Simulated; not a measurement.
# Mo2Zn2, r2SCAN: a self-consistent calculation at fixed positions

Program: an electronic-structure code (development build), plane waves with its own PAW datasets. The cell is a known structure type with other elements put in, at an estimated volume. It was generated, and needn't be a real material.

## Input

Lengths are in Å, energies in eV and positions fractional. Keys for the starting density, mixing and convergence are left out.

```yaml
crystal:
  lattice:
    - [1.976149, 3.422788, 0.0]
    - [-1.976149, 3.422788, 0.0]
    - [0.0, 0.0, 6.371525]
  atoms:
    - { symbol: Mo, position: [0.3333, 0.3334, 0.382] }
    - { symbol: Mo, position: [0.6666, 0.6667, 0.882] }
    - { symbol: Zn, position: [0.3333, 0.3334, 0.0] }
    - { symbol: Zn, position: [0.6666, 0.6667, 0.5] }
kpoints:
  mp_grid: { grid: [5, 5, 3], shift: [0.0, 0.0, 0.0] }
magnetization:
  spin_polarized: false
scf:
  occupations: { method: fermi_dirac }
  lower_state_search: "off"
hamiltonian:
  pseudopotentials: { kind: paw }
  xc: r2scan
basis:
  ecutwfc: 500
```

## Result

- Free energy: -16578.1446 eV per cell, -4144.5362 eV per atom (its zero depends on the PAW datasets)
- Energy extrapolated to zero smearing: -16578.0804 eV per cell
- Valence electrons: 52
- k-points at the start of the run: 18
- Spin: not polarised

Electrons near each atom are the smooth valence density's integral over a sphere (radii in Å: Mo 1.40, Zn 1.40). The spheres may overlap, only waves up to 11 Å⁻¹ are summed, and the values aren't ionic charges.

| Atom | Electrons |
|---|---|
| Mo 1 | 12.46 |
| Mo 2 | 12.46 |
| Zn 3 | 11.85 |
| Zn 4 | 11.85 |

Long-wave Fourier components of the smooth valence density, as its integral over the cell times exp(-iG·r), in electrons:

| h k l | d, Å | Re | Im |
|---|---|---|---|
| 0 1 0 | 3.423 | -17.6 | 0.01 |
| 1 0 0 | 3.423 | -17.6 | -0.01 |
| 1 1 0 | 3.423 | -17.6 | 0.00 |
| 0 0 2 | 3.186 | 18.8 | 16.0 |
| 0 1 1 | 3.015 | -8.95 | -4.86 |
| 0 1 -1 | 3.015 | 8.94 | -4.86 |
| 1 0 1 | 3.015 | -8.94 | -4.86 |
| 1 0 -1 | 3.015 | 8.95 | -4.86 |
| 1 1 1 | 3.015 | 8.95 | 4.86 |
| 1 1 -1 | 3.015 | -8.95 | 4.86 |
| 0 1 2 | 2.332 | -7.65 | -5.64 |
| 0 1 -2 | 2.332 | -7.64 | 5.65 |
| 1 0 2 | 2.332 | -7.64 | -5.65 |
| 1 0 -2 | 2.332 | -7.65 | 5.64 |

This state isn't known to be the ground state.
